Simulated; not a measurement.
# Cu2Nb2I2, r2SCAN: a self-consistent calculation at fixed positions

Program: an electronic-structure code (development build), plane waves with its own PAW datasets. The cell is a known structure type with other elements put in, at an estimated volume. It was generated, and needn't be a real material.

## Input

Lengths are in Å, energies in eV and positions fractional. Keys for the starting density, mixing and convergence are left out.

```yaml
crystal:
  lattice:
    - [4.045289, 0.0, 0.0]
    - [0.0, 4.045289, 0.0]
    - [0.0, 0.0, 9.18004]
  atoms:
    - { symbol: Cu, position: [0.0, 0.0, 0.0] }
    - { symbol: Cu, position: [0.5, 0.5, 0.0] }
    - { symbol: Nb, position: [0.0, 0.5, 0.1311] }
    - { symbol: Nb, position: [0.5, 0.0, 0.8689] }
    - { symbol: I, position: [0.0, 0.5, 0.6699] }
    - { symbol: I, position: [0.5, 0.0, 0.3301] }
kpoints:
  mp_grid: { grid: [5, 5, 2], shift: [0.0, 0.0, 0.0] }
magnetization:
  spin_polarized: false
scf:
  occupations: { method: fermi_dirac, width: 0.0311 }
  lower_state_search: "off"
hamiltonian:
  pseudopotentials: { kind: paw }
  xc: r2scan
basis:
  ecutwfc: 500
```

## Result

- Free energy: -37441.6618 eV per cell, -6240.2770 eV per atom (its zero depends on the PAW datasets)
- Energy extrapolated to zero smearing: -37441.6586 eV per cell
- Valence electrons: 98
- k-points at the start of the run: 12
- Spin: not polarised

Electrons near each atom are the smooth valence density's integral over a sphere (radii in Å: Cu 1.40, Nb 1.40, I 1.40). The spheres may overlap, only waves up to 11 Å⁻¹ are summed, and the values aren't ionic charges.

| Atom | Electrons |
|---|---|
| Cu 1 | 19.25 |
| Cu 2 | 19.25 |
| Nb 3 | 11.34 |
| Nb 4 | 11.34 |
| I 5 | 15.04 |
| I 6 | 15.04 |

Long-wave Fourier components of the smooth valence density, as its integral over the cell times exp(-iG·r), in electrons:

| h k l | d, Å | Re | Im |
|---|---|---|---|
| 0 0 1 | 9.180 | 37.7 | 0.00 |
| 0 0 2 | 4.590 | 18.3 | 0.00 |
| 0 1 1 | 3.702 | 0.00 | -8.90 |
| 0 1 -1 | 3.702 | 0.00 | 8.90 |
| 1 0 1 | 3.702 | 0.00 | 8.90 |
| 1 0 -1 | 3.702 | 0.00 | -8.90 |
| 0 0 3 | 3.060 | 39.2 | 0.00 |
| 0 1 2 | 3.035 | 0.00 | 30.8 |
| 0 1 -2 | 3.035 | 0.00 | -30.8 |
| 1 0 2 | 3.035 | 0.00 | -30.8 |
| 1 0 -2 | 3.035 | 0.00 | 30.8 |
| 1 1 0 | 2.861 | -3.61 | 0.00 |
| 1 -1 0 | 2.861 | -3.61 | 0.00 |
| 1 1 1 | 2.731 | 28.4 | 0.00 |

This state isn't known to be the ground state.
